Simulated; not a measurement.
# Ag2O4Cu2, PBE +U: a self-consistent calculation at fixed positions

Program: an electronic-structure code (development build), plane waves with its own PAW datasets. The cell matches entry 3000420 of the Crystallography Open Database, at 0.965 times its volume per atom.

## Input

Lengths are in Å, energies in eV and positions fractional. Keys for the starting density, mixing and convergence are left out.

```yaml
crystal:
  lattice:
    - [1.50157331, 0.86693119, 6.12336173]
    - [-3.00314663, 1.73386237, 12.24672346]
    - [0.0, -1.73387226, 6.12336173]
  atoms:
    - { symbol: Ag, position: [0.0, 0.0, 0.0] }
    - { symbol: Ag, position: [0.0, 0.5, 0.0] }
    - { symbol: O, position: [0.1112, 0.0556, 0.1112] }
    - { symbol: O, position: [0.1112, 0.5556, 0.1112] }
    - { symbol: O, position: [0.8888, 0.4444, 0.8888] }
    - { symbol: O, position: [0.8888, 0.9444, 0.8888] }
    - { symbol: Cu, position: [0.5, 0.25, 0.5] }
    - { symbol: Cu, position: [0.5, 0.75, 0.5] }
kpoints:
  mp_grid: { grid: [7, 4, 7], shift: [0.5, 0.5, 0.5] }
magnetization:
  spin_polarized: true
scf:
  occupations: { method: gaussian, width: 0.0171 }
hamiltonian:
  pseudopotentials: { kind: paw }
  xc: pbe
  hubbard:
    projectors: all-electron-ortho-atomic
    sites: [{ species: Cu, l: d, u_eff: 5.77 }]
basis:
  ecutwfc: 420
```

## Result

- Free energy: -30690.7506 eV per cell, -3836.3438 eV per atom (its zero depends on the PAW datasets)
- Energy extrapolated to zero smearing: -30690.7504 eV per cell
- Valence electrons: 100
- k-points at the start of the run: 56
- Spin: collinear
- Total spin moment of the cell: about 3.7 μB

Electrons near each atom are the smooth valence density's integral over a sphere (radii in Å: Ag 1.40, O 0.95, Cu 1.40). The spheres may overlap, only waves up to 11 Å⁻¹ are summed, and the values aren't ionic charges. The spin moments are the program's own, from other spheres that don't overlap.

| Atom | Electrons | Spin moment, μB |
|---|---|---|
| Ag 1 | 18.15 | 0.06 |
| Ag 2 | 18.15 | 0.06 |
| O 3 | 5.61 | 0.44 |
| O 4 | 5.61 | 0.44 |
| O 5 | 5.61 | 0.44 |
| O 6 | 5.61 | 0.44 |
| Cu 7 | 19.10 | 0.80 |
| Cu 8 | 19.10 | 0.80 |

Long-wave Fourier components of the smooth valence density, as the integral over the cell of the density times exp(-iG·r), in electrons:

| h k l | d, Å | Re | Im |
|---|---|---|---|
| 1 2 1 | 6.123 | -12.4 | 0.00 |
| 2 4 2 | 3.062 | 45.7 | 0.00 |
| 1 0 0 | 2.575 | 7.47 | 0.00 |
| 0 0 1 | 2.575 | 7.47 | 0.00 |
| 0 2 0 | 2.575 | 7.47 | 0.00 |
| 0 2 1 | 2.502 | 50.6 | 0.00 |
| 1 2 0 | 2.502 | 50.6 | 0.00 |
| 1 0 1 | 2.502 | 50.6 | 0.00 |
| 2 2 1 | 2.263 | 31.3 | 0.00 |
| 1 2 2 | 2.263 | 31.3 | 0.00 |
| 1 4 1 | 2.263 | 31.3 | 0.00 |
| 1 4 2 | 2.123 | -17.7 | 0.00 |
| 2 4 1 | 2.123 | -17.7 | 0.00 |
| 2 2 2 | 2.123 | -17.7 | 0.00 |

This state isn't known to be the ground state.
